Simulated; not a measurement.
# NiCa2N2, PBE: a self-consistent calculation at fixed positions

Program: an electronic-structure code (development build), plane waves with its own PAW datasets. The cell is a slab in vacuum. It was generated, and needn't be a real material.

## Input

Lengths are in Å, energies in eV and positions fractional. Keys for the starting density, mixing and convergence are left out.

```yaml
crystal:
  lattice:
    - [6.722725, 0.0, 0.0]
    - [1.040928, -3.508243, 0.0]
    - [0.0, 0.0, 19.18864829]
  atoms:
    - { symbol: Ni, position: [0.07422, 0.957832, 0.49866735], spin: 2.0 }
    - { symbol: Ca, position: [0.424591, 0.289267, 0.55702977], spin: 0.0 }
    - { symbol: Ca, position: [0.683414, 0.635099, 0.44297023], spin: 0.0 }
    - { symbol: "N", position: [0.792258, 0.109531, 0.52345432], spin: 0.0 }
    - { symbol: "N", position: [0.299202, 0.85795, 0.47497727], spin: 0.0 }
kpoints:
  mp_grid: { grid: [3, 5, 1], shift: [0.0, 0.0, 0.0] }
magnetization:
  spin_polarized: true
scf:
  occupations: { method: fermi_dirac }
hamiltonian:
  pseudopotentials: { kind: paw }
  xc: pbe
efield:
  axis: 3
  dipole_correction: true
basis:
  ecutwfc: 420
```

## Result

- Free energy: -10240.0492 eV per cell, -2048.0098 eV per atom (its zero depends on the PAW datasets)
- Energy extrapolated to zero smearing: -10240.0034 eV per cell
- Valence electrons: 48
- k-points at the start of the run: 8
- Spin: collinear
- Total spin moment of the cell: about 1.6 μB

Electrons near each atom are the smooth valence density's integral over a sphere (radii in Å: Ni 1.38, Ca 1.40, N 1.02). The spheres may overlap, only waves up to 11 Å⁻¹ are summed, and the values aren't ionic charges. The spin moments are the program's own, from other spheres that don't overlap.

| Atom | Electrons | Spin moment, μB |
|---|---|---|
| Ni 1 | 18.78 | 0.71 |
| Ca 2 | 8.48 | 0.04 |
| Ca 3 | 8.48 | 0.03 |
| N 4 | 4.65 | 0.16 |
| N 5 | 5.10 | 0.17 |

Long-wave Fourier components of the smooth valence density, as its integral over the cell times exp(-iG·r), in electrons:

| h k l | d, Å | Re | Im |
|---|---|---|---|
| 0 0 1 | 19.189 | -46.1 | -0.19 |
| 0 0 2 | 9.594 | 40.9 | 0.36 |
| 1 0 0 | 6.445 | 4.12 | -3.65 |
| 0 0 3 | 6.396 | -33.6 | -0.51 |
| 1 0 1 | 6.110 | -2.47 | 2.83 |
| 1 0 -1 | 6.110 | -7.09 | 4.89 |
| 1 0 2 | 5.350 | 2.54 | -2.59 |
| 1 0 -2 | 5.350 | 10.6 | -6.28 |
| 0 0 4 | 4.797 | 25.5 | 0.64 |
| 1 0 3 | 4.540 | -4.31 | 2.93 |
| 1 0 -3 | 4.540 | -13.9 | 7.53 |
| 1 0 4 | 3.848 | 7.31 | -3.71 |
| 1 0 -4 | 3.848 | 16.2 | -8.38 |
| 0 0 5 | 3.838 | -17.9 | -0.75 |

This state isn't known to be the ground state.
